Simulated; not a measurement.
# InSiTe3, a composed functional: a self-consistent calculation at fixed positions

Program: an electronic-structure code (development build), plane waves with its own PAW datasets. The cell is strained, with displaced atoms. It was generated, and needn't be a real material.

## Input

Lengths are in Å, energies in eV and positions fractional. Keys for the starting density, mixing and convergence are left out.

```yaml
crystal:
  lattice:
    - [3.567572, 6.178106, -0.004471]
    - [-3.567572, 6.178107, -0.002215]
    - [-0.002276, -0.003892, 7.194459]
  atoms:
    - { symbol: In, position: [0.318428, 0.347443, 0.512761] }
    - { symbol: Si, position: [0.9787, 0.013332, 0.329948] }
    - { symbol: Te, position: [0.002096, 0.660704, 0.234024] }
    - { symbol: Te, position: [0.35075, 0.996004, 0.212596] }
    - { symbol: Te, position: [0.664558, 0.337077, 0.2457] }
kpoints:
  mp_grid: { grid: [3, 3, 3], shift: [0.0, 0.0, 0.5] }
magnetization:
  spin_polarized: false
scf:
  occupations: { method: fermi_dirac }
  lower_state_search: "off"
hamiltonian:
  pseudopotentials: { kind: paw }
  xc: { exchange: r2scan, correlation: pbe }
basis:
  ecutwfc: 500
```

## Result

- Free energy: -27231.6088 eV per cell, -5446.3218 eV per atom (its zero depends on the PAW datasets)
- Energy extrapolated to zero smearing: -27231.5267 eV per cell
- Valence electrons: 65
- k-points at the start of the run: 14
- Spin: not polarised

Electrons near each atom are the smooth valence density's integral over a sphere (radii in Å: In 1.40, Si 1.40, Te 1.40). The spheres may overlap, only waves up to 11 Å⁻¹ are summed, and the values aren't ionic charges.

| Atom | Electrons |
|---|---|
| In 1 | 11.25 |
| Si 2 | 3.17 |
| Te 3 | 14.04 |
| Te 4 | 13.95 |
| Te 5 | 14.12 |

Long-wave Fourier components of the smooth valence density, as the integral over the cell of the density times exp(-iG·r), in electrons:

| h k l | d, Å | Re | Im |
|---|---|---|---|
| 0 0 1 | 7.194 | -7.77 | -44.5 |
| 0 1 0 | 6.179 | -4.26 | -9.03 |
| 1 0 0 | 6.179 | -3.27 | -9.16 |
| 1 1 0 | 6.178 | -4.09 | 9.97 |
| 1 0 -1 | 4.690 | 0.77 | 7.95 |
| 1 1 -1 | 4.690 | 2.19 | -8.51 |
| 0 1 1 | 4.688 | 7.49 | 7.58 |
| 0 1 -1 | 4.687 | 6.13 | 10.6 |
| 1 0 1 | 4.685 | 4.35 | 5.62 |
| 1 1 1 | 4.685 | 1.97 | -11.4 |
| 0 0 2 | 3.597 | -23.3 | -7.53 |
| 1 -1 0 | 3.568 | -7.49 | -25.1 |
| 1 2 0 | 3.567 | -6.27 | -28.5 |
| 2 1 0 | 3.567 | -4.26 | 29.8 |

This state isn't known to be the ground state.
